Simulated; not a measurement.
# Ho2, r2SCAN: a self-consistent calculation at fixed positions

Program: an electronic-structure code (development build), plane waves with its own PAW datasets. The cell is a known structure type with other elements put in, then strained and with its atoms displaced. It was generated, and needn't be a real material.

## Input

Lengths are in Å, energies in eV and positions fractional. Keys for the starting density, mixing and convergence are left out.

```yaml
crystal:
  lattice:
    - [1.593361, 3.310896, -0.013852]
    - [-1.627254, 3.330465, 0.079294]
    - [-0.146518, 0.059431, 5.363624]
  atoms:
    - { symbol: Ho, position: [0.306517, 0.313988, 0.27835] }
    - { symbol: Ho, position: [0.707183, 0.650652, 0.779917] }
kpoints:
  mp_grid: { grid: [6, 6, 4], shift: [0.5, 0.5, 0.0] }
magnetization:
  spin_polarized: false
scf:
  occupations: { method: fermi_dirac, width: 0.0258 }
  lower_state_search: standard
hamiltonian:
  pseudopotentials: { kind: paw }
  xc: r2scan
basis:
  ecutwfc: 500
```

## Result

- Free energy: -22655.0612 eV per cell, -11327.5306 eV per atom (its zero depends on the PAW datasets)
- Energy extrapolated to zero smearing: -22655.0294 eV per cell
- Valence electrons: 42
- k-points at the start of the run: 72
- Spin: not polarised

Electrons near each atom are the smooth valence density's integral over a sphere (radii in Å: Ho 1.40). The spheres may overlap, only waves up to 11 Å⁻¹ are summed, and the values aren't ionic charges.

| Atom | Electrons |
|---|---|
| Ho 1 | 19.02 |
| Ho 2 | 19.02 |

Long-wave Fourier components of the smooth valence density, as its integral over the cell times exp(-iG·r), in electrons:

| h k l | d, Å | Re | Im |
|---|---|---|---|
| 0 0 1 | 5.356 | 0.17 | -0.03 |
| 1 1 0 | 3.320 | -19.5 | -1.33 |
| 0 1 0 | 2.907 | -12.9 | -1.43 |
| 1 0 0 | 2.883 | -8.04 | 0.35 |
| 1 1 1 | 2.848 | 18.9 | -2.18 |
| 1 1 -1 | 2.796 | -18.4 | -4.71 |
| 0 0 2 | 2.678 | -23.2 | 8.89 |
| 0 1 1 | 2.621 | -21.3 | 1.54 |
| 1 0 -1 | 2.584 | 22.8 | 3.21 |
| 1 0 1 | 2.496 | -21.9 | 5.03 |
| 0 1 -1 | 2.493 | 19.5 | 5.92 |
| 1 1 2 | 2.106 | 13.2 | -4.05 |
| 1 1 -2 | 2.064 | 12.0 | 5.55 |
| 0 1 2 | 2.031 | 8.99 | -2.34 |

This state isn't known to be the ground state.
